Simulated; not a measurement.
# H8Ba4, PBE: a self-consistent calculation at fixed positions

Program: an electronic-structure code (development build), plane waves with its own PAW datasets. The cell is disordered. It was generated, and needn't be a real material.

## Input

Lengths are in Å, energies in eV and positions fractional. Keys for the starting density, mixing and convergence are left out.

```yaml
crystal:
  lattice:
    - [6.567913, 0.571616, 0.580885]
    - [-0.670304, 6.055329, -0.591657]
    - [0.229538, 0.203428, 5.648811]
  atoms:
    - { symbol: H, position: [0.686161, 0.508924, 0.888328] }
    - { symbol: H, position: [0.234823, 0.358112, 0.588496] }
    - { symbol: H, position: [0.838795, 0.291518, 0.043086] }
    - { symbol: H, position: [0.853171, 0.36639, 0.810079] }
    - { symbol: Ba, position: [0.031419, 0.067777, 0.359597] }
    - { symbol: Ba, position: [0.648032, 0.533945, 0.388264] }
    - { symbol: Ba, position: [0.476801, 0.048917, 0.748137] }
    - { symbol: Ba, position: [0.205566, 0.554273, 0.009291] }
    - { symbol: H, position: [0.064348, 0.206024, 0.794896] }
    - { symbol: H, position: [0.650633, 0.111115, 0.319746] }
    - { symbol: H, position: [0.809436, 0.830601, 0.659521] }
    - { symbol: H, position: [0.159125, 0.567585, 0.562068] }
kpoints:
  mp_grid: { grid: [3, 3, 3], shift: [0.0, 0.5, 0.0] }
magnetization:
  spin_polarized: false
scf:
  occupations: { method: fermi_dirac }
  lower_state_search: "off"
hamiltonian:
  pseudopotentials: { kind: paw }
  xc: pbe
basis:
  ecutwfc: 420
```

## Result

- Free energy: -23923.0597 eV per cell, -1993.5883 eV per atom (its zero depends on the PAW datasets)
- Energy extrapolated to zero smearing: -23922.9979 eV per cell
- Valence electrons: 48
- k-points at the start of the run: 14
- Spin: not polarised

Electrons near each atom are the smooth valence density's integral over a sphere (radii in Å: H 0.66, Ba 1.40). The spheres may overlap, only waves up to 11 Å⁻¹ are summed, and the values aren't ionic charges.

| Atom | Electrons |
|---|---|
| H 1 | 0.56 |
| H 2 | 0.59 |
| H 3 | 0.59 |
| H 4 | 0.52 |
| Ba 5 | 7.40 |
| Ba 6 | 7.40 |
| Ba 7 | 7.39 |
| Ba 8 | 7.41 |
| H 9 | 0.57 |
| H 10 | 0.61 |
| H 11 | 0.62 |
| H 12 | 0.55 |

Long-wave Fourier components of the smooth valence density, as its integral over the cell times exp(-iG·r), in electrons:

| h k l | d, Å | Re | Im |
|---|---|---|---|
| 1 0 0 | 6.559 | -0.49 | -1.70 |
| 0 1 0 | 6.106 | -2.16 | -3.95 |
| 0 0 1 | 5.598 | -3.41 | -0.28 |
| 1 0 1 | 4.559 | 3.68 | -12.6 |
| 1 -1 0 | 4.522 | 0.75 | 1.27 |
| 1 1 0 | 4.418 | 1.32 | -2.12 |
| 0 1 -1 | 4.259 | -5.46 | -2.38 |
| 1 0 -1 | 4.010 | -1.77 | -0.28 |
| 0 1 1 | 4.005 | -3.79 | 4.30 |
| 1 -1 1 | 3.776 | -8.28 | -3.60 |
| 1 1 1 | 3.542 | -5.40 | -3.86 |
| 1 1 -1 | 3.399 | 1.98 | 13.8 |
| 1 -1 -1 | 3.307 | -8.22 | 10.1 |
| 2 0 0 | 3.280 | 0.42 | -7.21 |

This state isn't known to be the ground state.
